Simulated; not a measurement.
# OsF6K, r2SCAN: a self-consistent calculation at fixed positions

Program: an electronic-structure code (development build), plane waves with its own PAW datasets. The cell matches entry 4031639 of the Crystallography Open Database, at 0.991 times its volume per atom.

## Input

Lengths are in Å, energies in eV and positions fractional. Keys for the starting density, mixing and convergence are left out.

```yaml
crystal:
  lattice:
    - [4.975742, 0.0, 0.0]
    - [-0.621903, 4.936722, 0.0]
    - [-0.621903, -0.705158, 4.886107]
  atoms:
    - { symbol: Os, position: [0.0, 0.0, 0.0] }
    - { symbol: F, position: [0.717, 0.789, 0.103] }
    - { symbol: F, position: [0.103, 0.717, 0.789] }
    - { symbol: F, position: [0.789, 0.103, 0.717] }
    - { symbol: F, position: [0.283, 0.211, 0.897] }
    - { symbol: F, position: [0.897, 0.283, 0.211] }
    - { symbol: F, position: [0.211, 0.897, 0.283] }
    - { symbol: K, position: [0.5, 0.5, 0.5] }
kpoints:
  mp_grid: { grid: [4, 4, 4], shift: [0.0, 0.0, 0.0] }
magnetization:
  spin_polarized: false
scf:
  occupations: { method: fermi_dirac, width: 0.0439 }
  lower_state_search: "off"
hamiltonian:
  pseudopotentials: { kind: paw }
  xc: r2scan
basis:
  ecutwfc: 500
```

## Result

- Free energy: -17798.2314 eV per cell, -2224.7789 eV per atom (its zero depends on the PAW datasets)
- Energy extrapolated to zero smearing: -17798.1683 eV per cell
- Valence electrons: 67
- k-points at the start of the run: 14
- Spin: not polarised

Electrons near each atom are the smooth valence density's integral over a sphere (radii in Å: Os 1.40, F 0.96, K 1.40). The spheres may overlap, only waves up to 11 Å⁻¹ are summed, and the values aren't ionic charges.

| Atom | Electrons |
|---|---|
| Os 1 | 16.74 |
| F 2 | 6.81 |
| F 3 | 6.81 |
| F 4 | 6.81 |
| F 5 | 6.81 |
| F 6 | 6.81 |
| F 7 | 6.81 |
| K 8 | 7.79 |

Long-wave Fourier components of the smooth valence density, as its integral over the cell times exp(-iG·r), in electrons:

| h k l | d, Å | Re | Im |
|---|---|---|---|
| 0 0 1 | 4.886 | 16.1 | 0.00 |
| 0 1 0 | 4.886 | 16.1 | 0.00 |
| 1 0 0 | 4.886 | 16.1 | 0.00 |
| 0 1 -1 | 3.732 | 13.5 | 0.00 |
| 1 0 -1 | 3.732 | 13.5 | 0.00 |
| 1 -1 0 | 3.732 | 13.5 | 0.00 |
| 0 1 1 | 3.232 | 17.1 | 0.00 |
| 1 0 1 | 3.232 | 17.1 | 0.00 |
| 1 1 0 | 3.232 | 17.1 | 0.00 |
| 1 1 -1 | 2.966 | 10.4 | 0.00 |
| 1 -1 1 | 2.966 | 10.4 | 0.00 |
| 1 -1 -1 | 2.966 | 10.4 | 0.00 |
| 1 1 1 | 2.488 | -19.6 | 0.00 |
| 0 0 2 | 2.443 | -3.57 | 0.00 |

This state isn't known to be the ground state.
